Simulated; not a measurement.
# Pt4P8, r2SCAN: a self-consistent calculation at fixed positions

Program: an electronic-structure code (development build), plane waves with its own PAW datasets. The cell is a known structure type with other elements put in, then strained and with its atoms displaced. It was generated, and needn't be a real material.

## Input

Lengths are in Å, energies in eV and positions fractional. Keys for the starting density, mixing and convergence are left out.

```yaml
crystal:
  lattice:
    - [5.8192, -0.164153, -0.038576]
    - [-0.164153, 5.788162, -0.010968]
    - [-0.038576, -0.010968, 5.90817]
  atoms:
    - { symbol: Pt, position: [0.035028, 0.028628, 0.989537] }
    - { symbol: Pt, position: [0.527324, 0.988586, 0.487085] }
    - { symbol: Pt, position: [0.569879, 0.49085, 0.025656] }
    - { symbol: Pt, position: [0.971003, 0.474039, 0.51051] }
    - { symbol: P, position: [0.384035, 0.424833, 0.394796] }
    - { symbol: P, position: [0.102392, 0.643994, 0.897274] }
    - { symbol: P, position: [0.885132, 0.167572, 0.614266] }
    - { symbol: P, position: [0.662344, 0.885122, 0.135606] }
    - { symbol: P, position: [0.665061, 0.66284, 0.637409] }
    - { symbol: P, position: [0.862168, 0.383511, 0.103753] }
    - { symbol: P, position: [0.078805, 0.842106, 0.366428] }
    - { symbol: P, position: [0.404792, 0.125622, 0.921754] }
kpoints:
  mp_grid: { grid: [3, 3, 3], shift: [0.0, 0.0, 0.0] }
magnetization:
  spin_polarized: false
scf:
  occupations: { method: fermi_dirac }
  lower_state_search: "off"
hamiltonian:
  pseudopotentials: { kind: paw }
  xc: r2scan
basis:
  ecutwfc: 500
```

## Result

- Free energy: -56220.4777 eV per cell, -4685.0398 eV per atom (its zero depends on the PAW datasets)
- Energy extrapolated to zero smearing: -56220.4386 eV per cell
- Valence electrons: 112
- k-points at the start of the run: 14
- Spin: not polarised

Electrons near each atom are the smooth valence density's integral over a sphere (radii in Å: Pt 1.40, P 1.39). The spheres may overlap, only waves up to 11 Å⁻¹ are summed, and the values aren't ionic charges.

| Atom | Electrons |
|---|---|
| Pt 1 | 17.40 |
| Pt 2 | 17.19 |
| Pt 3 | 17.71 |
| Pt 4 | 17.81 |
| P 5 | 4.38 |
| P 6 | 4.56 |
| P 7 | 5.68 |
| P 8 | 4.83 |
| P 9 | 4.87 |
| P 10 | 5.93 |
| P 11 | 4.53 |
| P 12 | 4.78 |

Long-wave Fourier components of the smooth valence density, as its integral over the cell times exp(-iG·r), in electrons:

| h k l | d, Å | Re | Im |
|---|---|---|---|
| 0 0 1 | 5.908 | 0.84 | -2.56 |
| 1 0 0 | 5.812 | 2.79 | 11.8 |
| 0 1 0 | 5.781 | -0.99 | -3.48 |
| 1 -1 0 | 4.220 | -1.64 | -4.57 |
| 1 0 -1 | 4.171 | -0.11 | -6.96 |
| 0 1 -1 | 4.141 | -0.19 | -3.31 |
| 0 1 1 | 4.123 | 1.59 | -1.66 |
| 1 0 1 | 4.116 | 1.54 | 2.72 |
| 1 1 0 | 3.987 | -1.76 | -11.5 |
| 1 -1 -1 | 3.444 | 40.4 | -9.41 |
| 1 -1 1 | 3.423 | 39.1 | -11.9 |
| 1 1 -1 | 3.324 | 37.1 | -4.17 |
| 1 1 1 | 3.287 | 39.6 | -7.37 |
| 0 0 2 | 2.954 | 43.7 | -1.96 |

This state isn't known to be the ground state.
